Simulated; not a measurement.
# Mn2O4, r2SCAN: a self-consistent calculation at fixed positions

Program: an electronic-structure code (development build), plane waves with its own PAW datasets. The cell is a known structure type with other elements put in, at an estimated volume. It was generated, and needn't be a real material.

## Input

Lengths are in Å, energies in eV and positions fractional. Keys for the starting density, mixing and convergence are left out.

```yaml
crystal:
  lattice:
    - [4.37597629, 0.0, 0.0]
    - [0.0, 4.37597629, 0.0]
    - [0.0, 0.0, 2.87655535]
  atoms:
    - { symbol: Mn, position: [0.0, 0.0, 0.0], spin: 3.0 }
    - { symbol: Mn, position: [0.5, 0.5, 0.5], spin: -3.0 }
    - { symbol: O, position: [0.304, 0.304, 0.0] }
    - { symbol: O, position: [0.696, 0.696, 0.0] }
    - { symbol: O, position: [0.804, 0.196, 0.5] }
    - { symbol: O, position: [0.196, 0.804, 0.5] }
kpoints:
  mp_grid: { grid: [4, 4, 6], shift: [0.0, 0.0, 0.5] }
magnetization:
  spin_polarized: true
scf:
  occupations: { method: fermi_dirac, width: 0.0114 }
hamiltonian:
  pseudopotentials: { kind: paw }
  xc: r2scan
basis:
  ecutwfc: 500
```

## Result

- Free energy: -10083.9737 eV per cell, -1680.6623 eV per atom (its zero depends on the PAW datasets)
- Energy extrapolated to zero smearing: -10083.9737 eV per cell
- Valence electrons: 54
- k-points at the start of the run: 21
- Spin: collinear
- Total spin moment of the cell: about 0.0 μB

Electrons near each atom are the smooth valence density's integral over a sphere (radii in Å: Mn 1.40, O 0.95). The spheres may overlap, only waves up to 11 Å⁻¹ are summed, and the values aren't ionic charges. The spin moments are the program's own, from other spheres that don't overlap.

| Atom | Electrons | Spin moment, μB |
|---|---|---|
| Mn 1 | 15.93 | 2.40 |
| Mn 2 | 15.94 | -2.40 |
| O 3 | 5.79 | -0.04 |
| O 4 | 5.79 | -0.04 |
| O 5 | 5.79 | 0.04 |
| O 6 | 5.79 | 0.04 |

Long-wave Fourier components of the smooth valence density, as its integral over the cell times exp(-iG·r), in electrons:

| h k l | d, Å | Re | Im |
|---|---|---|---|
| 1 1 0 | 3.094 | 22.5 | 0.00 |
| 1 -1 0 | 3.094 | 22.5 | 0.00 |
| 0 1 1 | 2.404 | 12.5 | 0.00 |
| 0 1 -1 | 2.404 | 12.5 | 0.00 |
| 1 0 1 | 2.404 | 12.5 | 0.00 |
| 1 0 -1 | 2.404 | 12.5 | 0.00 |
| 0 2 0 | 2.188 | 5.69 | 0.00 |
| 2 0 0 | 2.188 | 5.69 | 0.00 |
| 1 1 1 | 2.107 | -11.6 | 0.00 |
| 1 1 -1 | 2.107 | -11.6 | 0.00 |
| 1 -1 1 | 2.107 | 11.6 | 0.00 |
| 1 -1 -1 | 2.107 | 11.6 | 0.00 |
| 1 2 0 | 1.957 | 7.00 | 0.00 |
| 1 -2 0 | 1.957 | -7.00 | 0.00 |

This state isn't known to be the ground state.
